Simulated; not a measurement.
# La2Cu2Si2, PBE: a self-consistent calculation at fixed positions

Program: an electronic-structure code (development build), plane waves with its own PAW datasets. The cell is disordered. It was generated, and needn't be a real material.

## Input

Lengths are in Å, energies in eV and positions fractional. Keys for the starting density, mixing and convergence are left out.

```yaml
crystal:
  lattice:
    - [5.927239, -0.43785, -0.218958]
    - [0.37558, 4.936074, 0.85495]
    - [1.277138, -0.007376, 4.50935]
  atoms:
    - { symbol: La, position: [0.381651, 0.238548, 0.163603] }
    - { symbol: La, position: [0.588185, 0.812565, 0.677901] }
    - { symbol: Cu, position: [0.908072, 0.795579, 0.085429] }
    - { symbol: Cu, position: [0.870575, 0.291755, 0.294609] }
    - { symbol: Si, position: [0.082935, 0.805214, 0.550618] }
    - { symbol: Si, position: [0.097867, 0.200193, 0.755146] }
kpoints:
  mp_grid: { grid: [3, 4, 4], shift: [0.5, 0.0, 0.0] }
magnetization:
  spin_polarized: false
scf:
  occupations: { method: fermi_dirac }
  lower_state_search: "off"
hamiltonian:
  pseudopotentials: { kind: paw }
  xc: pbe
basis:
  ecutwfc: 420
```

## Result

- Free energy: -27021.9899 eV per cell, -4503.6650 eV per atom (its zero depends on the PAW datasets)
- Energy extrapolated to zero smearing: -27021.9259 eV per cell
- Valence electrons: 68
- k-points at the start of the run: 26
- Spin: not polarised

Electrons near each atom are the smooth valence density's integral over a sphere (radii in Å: La 1.40, Cu 1.40, Si 1.40). The spheres may overlap, only waves up to 11 Å⁻¹ are summed, and the values aren't ionic charges.

| Atom | Electrons |
|---|---|
| La 1 | 8.38 |
| La 2 | 8.31 |
| Cu 3 | 18.60 |
| Cu 4 | 18.41 |
| Si 5 | 3.38 |
| Si 6 | 3.38 |

Long-wave Fourier components of the smooth valence density, as the integral over the cell of the density times exp(-iG·r), in electrons:

| h k l | d, Å | Re | Im |
|---|---|---|---|
| 1 0 0 | 5.772 | 18.8 | 18.0 |
| 0 1 0 | 4.933 | 5.39 | -0.67 |
| 0 0 1 | 4.472 | 8.02 | -21.4 |
| 1 0 1 | 4.038 | 18.1 | -14.4 |
| 1 -1 0 | 3.845 | 3.80 | -2.45 |
| 0 1 1 | 3.677 | -11.1 | 14.6 |
| 1 1 0 | 3.662 | -3.83 | 1.62 |
| 1 1 1 | 3.356 | -5.91 | 12.1 |
| 1 0 -1 | 3.183 | -4.01 | 17.5 |
| 0 1 -1 | 3.040 | 16.2 | 8.07 |
| 1 -1 1 | 2.935 | 9.69 | -6.24 |
| 1 -1 -1 | 2.897 | 18.2 | -17.9 |
| 2 0 0 | 2.886 | 7.45 | 26.1 |
| 2 0 1 | 2.745 | 30.5 | 10.0 |

This state isn't known to be the ground state.
